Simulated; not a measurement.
# Zn16Pd16, PBEsol: a self-consistent calculation at fixed positions

Program: an electronic-structure code (development build), plane waves with its own PAW datasets. The cell is strained, with displaced atoms. It was generated, and needn't be a real material.

## Input

Lengths are in Å, energies in eV and positions fractional. Keys for the starting density, mixing and convergence are left out.

```yaml
crystal:
  lattice:
    - [4.159834, 4.177552, -3.228488]
    - [-4.058154, 8.406537, 0.187615]
    - [4.114386, 0.181228, 6.623355]
  atoms:
    - { symbol: Zn, position: [0.994581, 0.252565, 0.253325] }
    - { symbol: Zn, position: [0.001643, 0.748021, 0.756697] }
    - { symbol: Zn, position: [0.497498, 0.005547, 0.497323] }
    - { symbol: Zn, position: [0.25214, 0.125355, 0.869823] }
    - { symbol: Zn, position: [0.501887, 0.502503, 0.001657] }
    - { symbol: Zn, position: [0.252489, 0.628059, 0.382695] }
    - { symbol: Zn, position: [0.745265, 0.368257, 0.620845] }
    - { symbol: Zn, position: [0.742958, 0.879453, 0.134423] }
    - { symbol: Zn, position: [0.132919, 0.426167, 0.809533] }
    - { symbol: Zn, position: [0.123563, 0.933718, 0.314758] }
    - { symbol: Zn, position: [0.627944, 0.187396, 0.059375] }
    - { symbol: Zn, position: [0.37957, 0.311963, 0.43665] }
    - { symbol: Zn, position: [0.624131, 0.694166, 0.569643] }
    - { symbol: Zn, position: [0.3775, 0.809504, 0.93581] }
    - { symbol: Zn, position: [0.868842, 0.059686, 0.68804] }
    - { symbol: Zn, position: [0.877421, 0.559979, 0.186376] }
    - { symbol: Pd, position: [0.000476, 0.00272, 0.995421] }
    - { symbol: Pd, position: [0.997616, 0.505033, 0.496457] }
    - { symbol: Pd, position: [0.5017, 0.252186, 0.751053] }
    - { symbol: Pd, position: [0.253431, 0.373009, 0.116116] }
    - { symbol: Pd, position: [0.49039, 0.758592, 0.255027] }
    - { symbol: Pd, position: [0.257349, 0.871752, 0.625168] }
    - { symbol: Pd, position: [0.754832, 0.122591, 0.369297] }
    - { symbol: Pd, position: [0.743394, 0.629806, 0.877479] }
    - { symbol: Pd, position: [0.129081, 0.187842, 0.562335] }
    - { symbol: Pd, position: [0.116996, 0.69417, 0.061646] }
    - { symbol: Pd, position: [0.371887, 0.067403, 0.20299] }
    - { symbol: Pd, position: [0.624668, 0.439277, 0.311669] }
    - { symbol: Pd, position: [0.368214, 0.558623, 0.696978] }
    - { symbol: Pd, position: [0.622302, 0.935745, 0.81276] }
    - { symbol: Pd, position: [0.879781, 0.307616, 0.939747] }
    - { symbol: Pd, position: [0.880354, 0.816401, 0.445188] }
kpoints:
  mp_grid: { grid: [3, 2, 3], shift: [0.5, 0.0, 0.5] }
magnetization:
  spin_polarized: false
scf:
  occupations: { method: fermi_dirac }
  lower_state_search: "off"
hamiltonian:
  pseudopotentials: { kind: paw }
  xc: pbesol
basis:
  ecutwfc: 420
```

## Result

- Free energy: -163018.1986 eV per cell, -5094.3187 eV per atom (its zero depends on the PAW datasets)
- Energy extrapolated to zero smearing: -163018.0210 eV per cell
- Valence electrons: 480
- k-points at the start of the run: 10
- Spin: not polarised

Electrons near each atom are the smooth valence density's integral over a sphere (radii in Å: Zn 1.40, Pd 1.40). The spheres may overlap, only waves up to 11 Å⁻¹ are summed, and the values aren't ionic charges.

| Atom | Electrons |
|---|---|
| Zn 1 | 11.46 |
| Zn 2 | 11.47 |
| Zn 3 | 11.49 |
| Zn 4 | 11.46 |
| Zn 5 | 11.44 |
| Zn 6 | 11.43 |
| Zn 7 | 11.41 |
| Zn 8 | 11.44 |
| Zn 9 | 11.48 |
| Zn 10 | 11.49 |
| Zn 11 | 11.46 |
| Zn 12 | 11.44 |
| Zn 13 | 11.44 |
| Zn 14 | 11.46 |
| Zn 15 | 11.44 |
| Zn 16 | 11.41 |
| Pd 17 | 17.38 |
| Pd 18 | 17.37 |
| Pd 19 | 17.46 |
| Pd 20 | 17.38 |
| Pd 21 | 17.40 |
| Pd 22 | 17.42 |
| Pd 23 | 17.44 |
| Pd 24 | 17.38 |
| Pd 25 | 17.41 |
| Pd 26 | 17.37 |
| Pd 27 | 17.40 |
| Pd 28 | 17.40 |
| Pd 29 | 17.42 |
| Pd 30 | 17.42 |
| Pd 31 | 17.41 |
| Pd 32 | 17.42 |

Long-wave Fourier components of the smooth valence density, as its integral over the cell times exp(-iG·r), in electrons:

| h k l | d, Å | Re | Im |
|---|---|---|---|
| 0 1 0 | 8.814 | 3.04 | -0.64 |
| 0 0 1 | 7.654 | -0.87 | 1.14 |
| 1 0 0 | 6.450 | -1.64 | -1.47 |
| 0 1 -1 | 6.376 | -1.46 | 0.54 |
| 1 1 0 | 6.055 | 0.83 | 1.68 |
| 0 1 1 | 5.324 | -3.39 | -2.23 |
| 1 1 -1 | 5.101 | 3.49 | 0.29 |
| 1 0 -1 | 4.967 | -1.14 | 2.73 |
| 1 0 1 | 4.899 | 2.54 | -0.07 |
| 1 -1 0 | 4.635 | -0.35 | 1.22 |
| 1 1 1 | 4.461 | -0.58 | -1.02 |
| 0 2 0 | 4.407 | -5.03 | 2.30 |
| 1 2 0 | 4.216 | 0.09 | -0.17 |
| 0 2 -1 | 4.157 | -2.25 | 2.92 |

This state isn't known to be the ground state.
